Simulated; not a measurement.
# Te4O8Dy8, r2SCAN: a self-consistent calculation at fixed positions

Program: an electronic-structure code (development build), plane waves with its own PAW datasets. The cell is strained, with displaced atoms. It was generated, and needn't be a real material.

## Input

Lengths are in Å, energies in eV and positions fractional. Keys for the starting density, mixing and convergence are left out.

```yaml
crystal:
  lattice:
    - [-0.188874, 8.100126, 0.224993]
    - [8.194289, -0.188874, 0.150433]
    - [1.9769, -2.250067, -6.21049]
  atoms:
    - { symbol: Te, position: [0.995654, 0.996678, 0.999778] }
    - { symbol: Te, position: [0.008631, 0.508612, 0.002978] }
    - { symbol: Te, position: [0.509469, 0.995995, 0.003932] }
    - { symbol: Te, position: [0.518295, 0.50038, 0.004605] }
    - { symbol: O, position: [0.877834, 0.378638, 0.498548] }
    - { symbol: O, position: [0.873571, 0.876296, 0.508397] }
    - { symbol: O, position: [0.388357, 0.38556, 0.483719] }
    - { symbol: O, position: [0.380662, 0.871395, 0.502864] }
    - { symbol: O, position: [0.623604, 0.132851, 0.495604] }
    - { symbol: O, position: [0.615858, 0.626836, 0.492278] }
    - { symbol: O, position: [0.135842, 0.123954, 0.50005] }
    - { symbol: O, position: [0.12072, 0.621125, 0.49821] }
    - { symbol: Dy, position: [0.330467, 0.170285, 0.333113], spin: 5.0 }
    - { symbol: Dy, position: [0.319215, 0.674525, 0.300132], spin: 5.0 }
    - { symbol: Dy, position: [0.815019, 0.185259, 0.296363], spin: 5.0 }
    - { symbol: Dy, position: [0.824272, 0.678336, 0.334054], spin: 5.0 }
    - { symbol: Dy, position: [0.167373, 0.34035, 0.670123], spin: -5.0 }
    - { symbol: Dy, position: [0.159032, 0.813181, 0.673129], spin: -5.0 }
    - { symbol: Dy, position: [0.672813, 0.325619, 0.690467], spin: -5.0 }
    - { symbol: Dy, position: [0.671538, 0.832929, 0.682355], spin: -5.0 }
kpoints:
  mp_grid: { grid: [3, 3, 3], shift: [0.5, 0.0, 0.5] }
magnetization:
  spin_polarized: true
scf:
  occupations: { method: cold, width: 0.0121 }
hamiltonian:
  pseudopotentials: { kind: paw }
  xc: r2scan
basis:
  ecutwfc: 500
```

## Result

- Free energy: -117513.7274 eV per cell, -5875.6864 eV per atom (its zero depends on the PAW datasets)
- Energy extrapolated to zero smearing: -117513.7274 eV per cell
- Valence electrons: 272
- k-points at the start of the run: 14
- Spin: collinear

Electrons near each atom are the smooth valence density's integral over a sphere (radii in Å: Te 1.40, O 0.95, Dy 1.40). The spheres may overlap, only waves up to 11 Å⁻¹ are summed, and the values aren't ionic charges. The spin moments are the program's own, from other spheres that don't overlap.

| Atom | Electrons | Spin moment, μB |
|---|---|---|
| Te 1 | 14.20 | 0.00 |
| Te 2 | 14.22 | 0.00 |
| Te 3 | 14.20 | 0.01 |
| Te 4 | 14.21 | 0.01 |
| O 5 | 5.72 | 0.00 |
| O 6 | 5.75 | -0.01 |
| O 7 | 5.73 | 0.00 |
| O 8 | 5.71 | 0.00 |
| O 9 | 5.73 | 0.00 |
| O 10 | 5.71 | 0.01 |
| O 11 | 5.69 | 0.00 |
| O 12 | 5.77 | -0.01 |
| Dy 13 | 17.79 | 4.88 |
| Dy 14 | 17.67 | 4.89 |
| Dy 15 | 17.61 | 4.86 |
| Dy 16 | 17.77 | 4.88 |
| Dy 17 | 17.71 | -4.87 |
| Dy 18 | 17.75 | -4.86 |
| Dy 19 | 17.69 | -4.88 |
| Dy 20 | 17.70 | -4.88 |

Long-wave Fourier components of the smooth valence density, as its integral over the cell times exp(-iG·r), in electrons:

| h k l | d, Å | Re | Im |
|---|---|---|---|
| 0 1 0 | 7.862 | -2.91 | 2.66 |
| 1 0 0 | 7.555 | -0.13 | 3.74 |
| 0 0 1 | 6.181 | -47.7 | -2.35 |
| 1 0 -1 | 5.945 | 1.12 | 1.13 |
| 0 1 1 | 5.695 | -0.07 | -0.45 |
| 1 1 0 | 5.617 | 0.10 | 6.28 |
| 1 -1 -1 | 5.348 | -2.06 | 2.79 |
| 1 -1 0 | 5.292 | -4.99 | -0.90 |
| 0 1 -1 | 4.308 | 2.75 | -0.03 |
| 1 1 -1 | 4.304 | 9.37 | 1.23 |
| 1 0 1 | 4.114 | -2.04 | 6.33 |
| 1 1 1 | 4.025 | 4.32 | -3.33 |
| 0 2 0 | 3.931 | -21.2 | 1.64 |
| 2 0 -1 | 3.909 | -15.5 | -6.57 |

This state isn't known to be the ground state. An open f shell has many self-consistent states, and a run often ends in a higher one.
